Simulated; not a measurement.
# O6W2, a composed functional: a self-consistent calculation at fixed positions

Program: an electronic-structure code (development build), plane waves with its own PAW datasets. The cell is strained, with displaced atoms. It was generated, and needn't be a real material.

## Input

Lengths are in Å, energies in eV and positions fractional. Keys for the starting density, mixing and convergence are left out.

```yaml
crystal:
  lattice:
    - [5.55205768, 0.00807191, 0.00857969]
    - [0.00807191, 5.52573799, -0.01549711]
    - [0.00578103, -0.01044201, 3.75814798]
  atoms:
    - { symbol: O, position: [0.26318651, 0.25928094, 0.4876199] }
    - { symbol: O, position: [0.74987221, 0.7438928, 0.55048431] }
    - { symbol: W, position: [0.2696266, 0.25663408, 0.93445864] }
    - { symbol: W, position: [0.75991438, 0.7293691, 0.07419715] }
    - { symbol: O, position: [0.99848957, 0.01847017, 0.00335436] }
    - { symbol: O, position: [0.51919585, 0.00047608, 0.98792548] }
    - { symbol: O, position: [0.52099276, 0.50018743, 0.98942203] }
    - { symbol: O, position: [0.98850644, 0.49773853, 0.99965097] }
kpoints:
  mp_grid: { grid: [3, 3, 5], shift: [0.5, 0.0, 0.5] }
magnetization:
  spin_polarized: false
scf:
  occupations: { method: fermi_dirac }
  lower_state_search: "off"
hamiltonian:
  pseudopotentials: { kind: paw }
  xc: { exchange: r2scan, correlation: pbesol }
basis:
  ecutwfc: 500
```

## Result

- Free energy: -24240.4722 eV per cell, -3030.0590 eV per atom (its zero depends on the PAW datasets)
- Energy extrapolated to zero smearing: -24240.4720 eV per cell
- Valence electrons: 64
- k-points at the start of the run: 23
- Spin: not polarised

Electrons near each atom are the smooth valence density's integral over a sphere (radii in Å: O 0.95, W 1.40). The spheres may overlap, only waves up to 11 Å⁻¹ are summed, and the values aren't ionic charges.

| Atom | Electrons |
|---|---|
| O 1 | 5.96 |
| O 2 | 5.89 |
| W 3 | 13.27 |
| W 4 | 13.41 |
| O 5 | 5.68 |
| O 6 | 5.72 |
| O 7 | 5.84 |
| O 8 | 5.82 |

Long-wave Fourier components of the smooth valence density, as its integral over the cell times exp(-iG·r), in electrons:

| h k l | d, Å | Re | Im |
|---|---|---|---|
| 1 0 0 | 5.552 | -1.03 | 2.00 |
| 0 1 0 | 5.526 | -2.31 | -0.79 |
| 1 1 0 | 3.922 | -27.7 | 0.29 |
| 1 -1 0 | 3.911 | 27.7 | -2.51 |
| 0 0 1 | 3.758 | 25.9 | 1.41 |
| 1 0 1 | 3.117 | 4.42 | 0.27 |
| 0 1 -1 | 3.116 | -5.17 | -0.86 |
| 1 0 -1 | 3.108 | -4.34 | 2.82 |
| 0 1 1 | 3.099 | 3.71 | -0.42 |
| 2 0 0 | 2.776 | -4.35 | 1.67 |
| 0 2 0 | 2.763 | -4.14 | -1.93 |
| 1 -1 1 | 2.718 | 2.71 | -0.51 |
| 1 1 -1 | 2.716 | -2.57 | 0.06 |
| 1 1 1 | 2.711 | -3.63 | -1.55 |

This state isn't known to be the ground state.
